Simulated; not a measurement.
# K2Fe4S6, r2SCAN: a self-consistent calculation at fixed positions

Program: an electronic-structure code (development build), plane waves with its own PAW datasets. The cell is strained, with displaced atoms. It was generated, and needn't be a real material.

## Input

Lengths are in Å, energies in eV and positions fractional. Keys for the starting density, mixing and convergence are left out.

```yaml
crystal:
  lattice:
    - [4.521209, 5.394279, 0.006261]
    - [4.561602, -5.42745, -0.00659]
    - [0.000198, -0.006334, -5.465338]
  atoms:
    - { symbol: K, position: [0.675732, 0.330293, 0.757602] }
    - { symbol: K, position: [0.328902, 0.670632, 0.261498] }
    - { symbol: Fe, position: [0.849977, 0.857331, 0.004493] }
    - { symbol: Fe, position: [0.149935, 0.153728, 0.487866] }
    - { symbol: Fe, position: [0.151863, 0.157657, 0.987121] }
    - { symbol: Fe, position: [0.848961, 0.856258, 0.488007] }
    - { symbol: S, position: [0.112712, 0.873736, 0.766284] }
    - { symbol: S, position: [0.886372, 0.111025, 0.258817] }
    - { symbol: S, position: [0.603927, 0.838043, 0.75513] }
    - { symbol: S, position: [0.395365, 0.171141, 0.25249] }
    - { symbol: S, position: [0.827287, 0.603936, 0.262115] }
    - { symbol: S, position: [0.172567, 0.405552, 0.757772] }
kpoints:
  mp_grid: { grid: [3, 3, 4], shift: [0.5, 0.5, 0.0] }
magnetization:
  spin_polarized: false
scf:
  occupations: { method: fermi_dirac, width: 0.0708 }
  lower_state_search: "off"
hamiltonian:
  pseudopotentials: { kind: paw }
  xc: r2scan
basis:
  ecutwfc: 500
```

## Result

- Free energy: -26469.0460 eV per cell, -2205.7538 eV per atom (its zero depends on the PAW datasets)
- Energy extrapolated to zero smearing: -26468.9690 eV per cell
- Valence electrons: 118
- k-points at the start of the run: 19
- Spin: not polarised

Electrons near each atom are the smooth valence density's integral over a sphere (radii in Å: K 1.40, Fe 1.40, S 1.32). The spheres may overlap, only waves up to 11 Å⁻¹ are summed, and the values aren't ionic charges.

| Atom | Electrons |
|---|---|
| K 1 | 7.79 |
| K 2 | 7.80 |
| Fe 3 | 16.06 |
| Fe 4 | 15.97 |
| Fe 5 | 15.99 |
| Fe 6 | 16.09 |
| S 7 | 5.38 |
| S 8 | 5.57 |
| S 9 | 5.35 |
| S 10 | 5.38 |
| S 11 | 5.36 |
| S 12 | 5.36 |

Long-wave Fourier components of the smooth valence density, as the integral over the cell of the density times exp(-iG·r), in electrons:

| h k l | d, Å | Re | Im |
|---|---|---|---|
| 0 1 0 | 6.982 | 31.9 | -0.89 |
| 1 0 0 | 6.932 | 31.9 | 0.07 |
| 0 0 1 | 5.465 | 0.02 | -1.42 |
| 1 -1 0 | 5.411 | 52.4 | 2.29 |
| 1 1 0 | 4.541 | -10.7 | 1.30 |
| 0 1 1 | 4.307 | 4.91 | -1.68 |
| 0 1 -1 | 4.301 | -4.65 | 0.48 |
| 1 0 -1 | 4.295 | 2.89 | 0.48 |
| 1 0 1 | 4.289 | -2.75 | -0.80 |
| 1 -1 -1 | 3.850 | -2.69 | 1.78 |
| 1 -1 1 | 3.841 | 2.82 | -2.56 |
| 1 1 1 | 3.493 | 0.64 | 0.66 |
| 1 1 -1 | 3.493 | -1.11 | 0.08 |
| 0 2 0 | 3.491 | -21.6 | 1.31 |

This state isn't known to be the ground state. Spin polarisation was switched off, and a magnetic state may lie much lower.
